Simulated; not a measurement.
# NiF5Pt, PBE +U: a self-consistent calculation at fixed positions

Program: an electronic-structure code (development build), plane waves with its own PAW datasets. The cell is a crystal's, with a point defect. It was generated, and needn't be a real material.

## Input

Lengths are in Å, energies in eV and positions fractional. Keys for the starting density, mixing and convergence are left out.

```yaml
crystal:
  lattice:
    - [4.804931, 0.045439, -0.005766]
    - [-2.363114, 4.375035, -0.009733]
    - [-2.394682, 1.429724, 4.755649]
  atoms:
    - { symbol: Ni, position: [0.479103, 0.505739, 0.494798], spin: 2.0 }
    - { symbol: F, position: [0.237388, 0.12446, 0.730441], spin: 0.0 }
    - { symbol: F, position: [0.898831, 0.381393, 0.765227], spin: 0.0 }
    - { symbol: F, position: [0.624011, 0.744299, 0.74686], spin: 0.0 }
    - { symbol: F, position: [0.746046, 0.86306, 0.265921], spin: 0.0 }
    - { symbol: F, position: [0.118078, 0.638657, 0.247466], spin: 0.0 }
    - { symbol: Pt, position: [0.012944, 0.994629, 0.006817], spin: 0.0 }
kpoints:
  mp_grid: { grid: [5, 4, 4], shift: [0.0, 0.0, 0.0] }
magnetization:
  spin_polarized: true
scf:
  occupations: { method: gaussian, width: 0.0293 }
  lower_state_search: "off"
hamiltonian:
  pseudopotentials: { kind: paw }
  xc: pbe
  hubbard:
    projectors: all-electron-ortho-atomic
    sites: [{ species: Ni, l: d, u: 5.45, j: 0.73 }]
total_charge: 2
basis:
  ecutwfc: 420
```

## Result

- Free energy: -22406.1138 eV per cell, -3200.8734 eV per atom (its zero depends on the PAW datasets)
- Energy extrapolated to zero smearing: -22406.1138 eV per cell
- Valence electrons: 69
- k-points at the start of the run: 42
- Spin: collinear
- Total spin moment of the cell: about 3.0 μB

Electrons near each atom are the smooth valence density's integral over a sphere (radii in Å: Ni 1.38, F 0.96, Pt 1.40). The spheres may overlap, only waves up to 11 Å⁻¹ are summed, and the values aren't ionic charges. The spin moments are the program's own, from other spheres that don't overlap.

| Atom | Electrons | Spin moment, μB |
|---|---|---|
| Ni 1 | 17.43 | 1.73 |
| F 2 | 6.61 | 0.10 |
| F 3 | 6.57 | 0.17 |
| F 4 | 6.55 | 0.03 |
| F 5 | 6.59 | 0.11 |
| F 6 | 6.71 | 0.13 |
| Pt 7 | 16.82 | 0.37 |

Eigenvalues of the Hubbard occupation matrices (spin up; spin down):

- Ni 1 3d: 0.96 0.98 1.00 1.00 1.00; 0.07 0.11 0.96 0.98 0.99

Long-wave Fourier components of the smooth valence density, as its integral over the cell times exp(-iG·r), in electrons:

| h k l | d, Å | Re | Im |
|---|---|---|---|
| 0 0 1 | 4.757 | -2.36 | 5.28 |
| 0 1 0 | 4.209 | -2.16 | 8.06 |
| 1 0 0 | 4.067 | 3.55 | 0.94 |
| 1 -1 -1 | 4.014 | -6.07 | -7.41 |
| 0 1 1 | 3.734 | 36.5 | -0.94 |
| 1 0 -1 | 3.659 | 26.6 | 4.47 |
| 1 -1 0 | 3.610 | 27.2 | 5.06 |
| 0 1 -1 | 2.778 | 11.4 | -0.13 |
| 1 0 1 | 2.726 | 22.7 | -1.65 |
| 1 -1 -2 | 2.714 | 22.5 | -1.37 |
| 1 1 0 | 2.523 | 10.3 | -3.35 |
| 1 -2 -1 | 2.482 | 9.60 | -2.74 |
| 2 -1 -1 | 2.402 | 7.97 | 6.18 |
| 0 1 2 | 2.388 | -3.82 | -6.95 |

This state isn't known to be the ground state.
